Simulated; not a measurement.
# Cr2Mn4, PBE: a self-consistent calculation at fixed positions

Program: an electronic-structure code (development build), plane waves with its own PAW datasets. The cell is a known structure type with other elements put in, at an estimated volume. It was generated, and needn't be a real material.

## Input

Lengths are in Å, energies in eV and positions fractional. Keys for the starting density, mixing and convergence are left out.

```yaml
crystal:
  lattice:
    - [0.0, 3.224396, 3.224396]
    - [3.224396, 0.0, 3.224396]
    - [3.224396, 3.224396, 0.0]
  atoms:
    - { symbol: Cr, position: [0.0, 0.0, 0.0] }
    - { symbol: Cr, position: [0.25, 0.25, 0.25] }
    - { symbol: Mn, position: [0.625, 0.625, 0.625] }
    - { symbol: Mn, position: [0.125, 0.625, 0.625] }
    - { symbol: Mn, position: [0.625, 0.625, 0.125] }
    - { symbol: Mn, position: [0.625, 0.125, 0.625] }
kpoints:
  mp_grid: { grid: [5, 5, 5], shift: [0.0, 0.0, 0.0] }
magnetization:
  spin_polarized: false
scf:
  occupations: { method: fermi_dirac }
  lower_state_search: "off"
hamiltonian:
  pseudopotentials: { kind: paw }
  xc: pbe
basis:
  ecutwfc: 420
```

## Result

- Free energy: -22350.2382 eV per cell, -3725.0397 eV per atom (its zero depends on the PAW datasets)
- Energy extrapolated to zero smearing: -22350.1146 eV per cell
- Valence electrons: 88
- k-points at the start of the run: 10
- Spin: not polarised

Electrons near each atom are the smooth valence density's integral over a sphere (radii in Å: Cr 1.40, Mn 1.40). The spheres may overlap, only waves up to 11 Å⁻¹ are summed, and the values aren't ionic charges.

| Atom | Electrons |
|---|---|
| Cr 1 | 13.61 |
| Cr 2 | 13.61 |
| Mn 3 | 15.57 |
| Mn 4 | 15.57 |
| Mn 5 | 15.57 |
| Mn 6 | 15.57 |

Long-wave Fourier components of the smooth valence density, as its integral over the cell times exp(-iG·r), in electrons:

| h k l | d, Å | Re | Im |
|---|---|---|---|
| 0 0 1 | 3.723 | -5.91 | 5.91 |
| 0 1 0 | 3.723 | -5.91 | 5.91 |
| 1 0 0 | 3.723 | -5.91 | 5.91 |
| 1 1 1 | 3.723 | -5.91 | -5.91 |
| 1 2 1 | 2.280 | 15.0 | 0.00 |
| 2 1 1 | 2.280 | 15.0 | 0.00 |
| 0 1 -1 | 2.280 | 15.0 | 0.00 |
| 1 0 -1 | 2.280 | 15.0 | 0.00 |
| 1 1 2 | 2.280 | 15.0 | 0.00 |
| 1 -1 0 | 2.280 | 15.0 | 0.00 |
| 0 1 2 | 1.944 | 16.5 | 16.5 |
| 0 2 1 | 1.944 | 16.5 | 16.5 |
| 1 0 2 | 1.944 | 16.5 | 16.5 |
| 1 1 -1 | 1.944 | 16.5 | -16.5 |

This state isn't known to be the ground state.
